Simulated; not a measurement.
# YV2O8K3, a composed functional: a self-consistent calculation at fixed positions

Program: an electronic-structure code (development build), plane waves with its own PAW datasets. The cell is strained, with displaced atoms. It was generated, and needn't be a real material.

## Input

Lengths are in Å, energies in eV and positions fractional. Keys for the starting density, mixing and convergence are left out.

```yaml
crystal:
  lattice:
    - [5.89220971, 0.02865984, -0.05533941]
    - [-2.92128469, 5.07806415, 0.07506049]
    - [-0.07169625, 0.07089652, 7.4886336]
  atoms:
    - { symbol: "Y", position: [0.99340476, 0.00333917, 0.50267977] }
    - { symbol: V, position: [0.67675992, 0.33317987, 0.7464138] }
    - { symbol: V, position: [0.34340427, 0.68358722, 0.26011482] }
    - { symbol: O, position: [0.66347042, 0.33088398, 0.96330702] }
    - { symbol: O, position: [0.34046176, 0.66200161, 0.05128423] }
    - { symbol: O, position: [0.36369927, 0.18765575, 0.67499324] }
    - { symbol: O, position: [0.82776221, 0.16299592, 0.66211956] }
    - { symbol: O, position: [0.80415406, 0.62492355, 0.65205673] }
    - { symbol: O, position: [0.17558079, 0.35289568, 0.33027172] }
    - { symbol: O, position: [0.16696302, 0.82103019, 0.32902374] }
    - { symbol: O, position: [0.64573576, 0.81034339, 0.33335415] }
    - { symbol: K, position: [0.68255199, 0.34120436, 0.29379749] }
    - { symbol: K, position: [0.33654369, 0.67717977, 0.70382805] }
    - { symbol: K, position: [0.01683953, 0.01598714, 0.0011819] }
kpoints:
  mp_grid: { grid: [4, 4, 3], shift: [0.5, 0.5, 0.0] }
magnetization:
  spin_polarized: false
scf:
  occupations: { method: fermi_dirac }
  lower_state_search: "off"
hamiltonian:
  pseudopotentials: { kind: paw }
  xc:
    exchange: { pbe: { weight: 1.0, kappa: 0.993, mu: 0.1901 } }
    correlation: { pbe: { weight: 1.0, beta: 0.045 } }
basis:
  ecutwfc: 420
```

## Result

- Free energy: -18814.6455 eV per cell, -1343.9032 eV per atom (its zero depends on the PAW datasets)
- Energy extrapolated to zero smearing: -18814.6455 eV per cell
- Valence electrons: 112
- k-points at the start of the run: 24
- Spin: not polarised

Electrons near each atom are the smooth valence density's integral over a sphere (radii in Å: Y 1.40, V 1.40, O 0.95, K 1.40). The spheres may overlap, only waves up to 11 Å⁻¹ are summed, and the values aren't ionic charges.

| Atom | Electrons |
|---|---|
| Y 1 | 9.25 |
| V 2 | 15.43 |
| V 3 | 15.67 |
| O 4 | 5.74 |
| O 5 | 5.81 |
| O 6 | 5.76 |
| O 7 | 5.77 |
| O 8 | 5.83 |
| O 9 | 5.74 |
| O 10 | 5.77 |
| O 11 | 5.83 |
| K 12 | 7.88 |
| K 13 | 7.86 |
| K 14 | 7.80 |

Long-wave Fourier components of the smooth valence density, as its integral over the cell times exp(-iG·r), in electrons:

| h k l | d, Å | Re | Im |
|---|---|---|---|
| 0 0 1 | 7.487 | -13.3 | -0.85 |
| 1 0 0 | 5.122 | -5.33 | 1.28 |
| 0 1 0 | 5.091 | -5.02 | -0.38 |
| 1 -1 0 | 5.077 | -5.20 | 0.78 |
| 1 -1 -1 | 4.254 | -22.4 | -0.84 |
| 0 1 1 | 4.248 | 14.8 | -1.24 |
| 1 0 -1 | 4.241 | 12.1 | -1.22 |
| 1 0 1 | 4.213 | -23.3 | -2.03 |
| 0 1 -1 | 4.174 | -23.8 | -1.80 |
| 1 -1 1 | 4.152 | 12.1 | -0.88 |
| 0 0 2 | 3.743 | -22.6 | -0.95 |
| 1 -1 -2 | 3.051 | 18.6 | 0.20 |
| 0 1 2 | 3.043 | 16.4 | -0.82 |
| 1 0 -2 | 3.032 | 17.0 | 0.15 |

This state isn't known to be the ground state.
